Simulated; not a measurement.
# Ag3Se2O8H, a composed functional: a self-consistent calculation at fixed positions

Program: an electronic-structure code (development build), plane waves with its own PAW datasets. The cell is a known structure type with other elements put in, then strained and with its atoms displaced. It was generated, and needn't be a real material.

## Input

Lengths are in Å, energies in eV and positions fractional. Keys for the starting density, mixing and convergence are left out.

```yaml
crystal:
  lattice:
    - [4.716092, 2.660729, 0.018659]
    - [4.712369, -2.654375, 0.079149]
    - [2.711987, 0.07584, -6.523706]
  atoms:
    - { symbol: Ag, position: [0.009286, 0.989941, 0.998354] }
    - { symbol: Ag, position: [0.199275, 0.197079, 0.391604] }
    - { symbol: Ag, position: [0.801245, 0.795394, 0.614199] }
    - { symbol: Se, position: [0.41946, 0.423456, 0.770133] }
    - { symbol: Se, position: [0.570194, 0.577264, 0.237148] }
    - { symbol: O, position: [0.699456, 0.278861, 0.308907] }
    - { symbol: O, position: [0.728032, 0.307783, 0.687343] }
    - { symbol: O, position: [0.300624, 0.713982, 0.693391] }
    - { symbol: O, position: [0.275298, 0.706325, 0.303313] }
    - { symbol: O, position: [0.379256, 0.388309, 0.986185] }
    - { symbol: O, position: [0.610317, 0.604616, 0.019351] }
    - { symbol: O, position: [0.287877, 0.282821, 0.73847] }
    - { symbol: O, position: [0.717661, 0.721883, 0.258138] }
    - { symbol: H, position: [0.490032, 0.50833, 0.997592] }
kpoints:
  mp_grid: { grid: [4, 4, 3], shift: [0.5, 0.0, 0.0] }
magnetization:
  spin_polarized: false
scf:
  occupations: { method: gaussian, width: 0.0162 }
  lower_state_search: "off"
hamiltonian:
  pseudopotentials: { kind: paw }
  xc: { exchange: r2scan, correlation: pbe }
basis:
  ecutwfc: 500
```

## Result

- Free energy: -38299.1937 eV per cell, -2735.6567 eV per atom (its zero depends on the PAW datasets)
- Energy extrapolated to zero smearing: -38299.1937 eV per cell
- Valence electrons: 138
- k-points at the start of the run: 24
- Spin: not polarised

Electrons near each atom are the smooth valence density's integral over a sphere (radii in Å: Ag 1.40, Se 1.40, O 0.95, H 0.66). The spheres may overlap, only waves up to 11 Å⁻¹ are summed, and the values aren't ionic charges.

| Atom | Electrons |
|---|---|
| Ag 1 | 17.77 |
| Ag 2 | 17.72 |
| Ag 3 | 17.72 |
| Se 4 | 23.79 |
| Se 5 | 23.61 |
| O 6 | 6.45 |
| O 7 | 6.32 |
| O 8 | 6.57 |
| O 9 | 6.60 |
| O 10 | 6.43 |
| O 11 | 6.41 |
| O 12 | 6.43 |
| O 13 | 6.24 |
| H 14 | 1.13 |

Long-wave Fourier components of the smooth valence density, as its integral over the cell times exp(-iG·r), in electrons:

| h k l | d, Å | Re | Im |
|---|---|---|---|
| 0 0 1 | 6.550 | -2.89 | 0.31 |
| 0 1 0 | 4.556 | -14.2 | 1.24 |
| 1 0 0 | 4.526 | -13.3 | -1.89 |
| 1 1 1 | 4.495 | -3.18 | 0.27 |
| 1 1 0 | 4.372 | 18.8 | 0.03 |
| 1 0 1 | 4.162 | 2.34 | -0.61 |
| 0 1 1 | 4.092 | 2.68 | 0.40 |
| 0 1 -1 | 3.466 | -4.45 | 1.74 |
| 1 0 -1 | 3.400 | -4.34 | -2.05 |
| 0 0 2 | 3.275 | -17.6 | 0.27 |
| 1 1 2 | 3.275 | 2.48 | 0.24 |
| 1 1 -1 | 3.135 | 56.1 | 2.23 |
| 1 0 2 | 2.971 | 56.1 | -1.30 |
| 0 1 2 | 2.913 | 55.0 | -0.12 |

This state isn't known to be the ground state.
